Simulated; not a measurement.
# Ag5Ba2LaS6, PBE: a self-consistent calculation at fixed positions

Program: an electronic-structure code (development build), plane waves with its own PAW datasets. The cell matches entry 8103408 of the Crystallography Open Database, at 1.046 times its volume per atom.

## Input

Lengths are in Å, energies in eV and positions fractional. Keys for the starting density, mixing and convergence are left out.

```yaml
crystal:
  lattice:
    - [0.0, 4.292792, 0.0]
    - [7.059405, -2.146396, 0.0]
    - [0.954413, 0.0, -11.342056]
  atoms:
    - { symbol: Ag, position: [0.01946, 0.03892, 0.7454] }
    - { symbol: Ag, position: [0.98054, 0.96108, 0.2546] }
    - { symbol: Ag, position: [0.0, 0.0, 0.0] }
    - { symbol: Ba, position: [0.25106, 0.50212, 0.29239] }
    - { symbol: Ba, position: [0.74894, 0.49788, 0.70761] }
    - { symbol: La, position: [0.5, 1.0, 0.5] }
    - { symbol: S, position: [0.157, 0.314, 0.8984] }
    - { symbol: S, position: [0.843, 0.686, 0.1016] }
    - { symbol: S, position: [0.1336, 0.2672, 0.5515] }
    - { symbol: S, position: [0.8664, 0.7328, 0.4485] }
    - { symbol: Ag, position: [0.3505, 0.701, 0.96514] }
    - { symbol: Ag, position: [0.6495, 0.299, 0.03486] }
    - { symbol: S, position: [0.4136, 0.8272, 0.7437] }
    - { symbol: S, position: [0.5864, 0.1728, 0.2563] }
kpoints:
  mp_grid: { grid: [5, 3, 2], shift: [0.5, 0.0, 0.0] }
magnetization:
  spin_polarized: false
scf:
  occupations: { method: fermi_dirac }
  lower_state_search: "off"
hamiltonian:
  pseudopotentials: { kind: paw }
  xc: pbe
basis:
  ecutwfc: 420
```

## Result

- Free energy: -61529.4345 eV per cell, -4394.9596 eV per atom (its zero depends on the PAW datasets)
- Energy extrapolated to zero smearing: -61529.4344 eV per cell
- Valence electrons: 162
- k-points at the start of the run: 16
- Spin: not polarised

Electrons near each atom are the smooth valence density's integral over a sphere (radii in Å: Ag 1.40, Ba 1.40, La 1.40, S 1.32). The spheres may overlap, only waves up to 11 Å⁻¹ are summed, and the values aren't ionic charges.

| Atom | Electrons |
|---|---|
| Ag 1 | 18.03 |
| Ag 2 | 18.03 |
| Ag 3 | 18.11 |
| Ba 4 | 7.34 |
| Ba 5 | 7.34 |
| La 6 | 8.15 |
| S 7 | 5.33 |
| S 8 | 5.33 |
| S 9 | 5.33 |
| S 10 | 5.33 |
| Ag 11 | 17.97 |
| Ag 12 | 17.97 |
| S 13 | 5.33 |
| S 14 | 5.33 |

Long-wave Fourier components of the smooth valence density, as its integral over the cell times exp(-iG·r), in electrons:

| h k l | d, Å | Re | Im |
|---|---|---|---|
| 0 0 1 | 11.342 | 36.3 | 0.00 |
| 0 1 0 | 7.035 | 33.5 | 0.00 |
| 0 1 1 | 6.216 | 0.49 | 0.00 |
| 0 1 -1 | 5.766 | -1.67 | 0.00 |
| 0 0 2 | 5.671 | 10.4 | 0.00 |
| 0 1 2 | 4.608 | -22.4 | 0.00 |
| 0 1 -2 | 4.245 | -2.38 | 0.00 |
| 1 0 0 | 4.106 | 23.9 | 0.00 |
| 1 -1 0 | 4.106 | 23.9 | 0.00 |
| 1 0 1 | 3.891 | 9.84 | 0.00 |
| 1 -1 -1 | 3.891 | 9.84 | 0.00 |
| 1 0 -1 | 3.831 | -7.24 | 0.00 |
| 1 -1 1 | 3.831 | -7.24 | 0.00 |
| 0 0 3 | 3.781 | 35.6 | 0.00 |

This state isn't known to be the ground state.
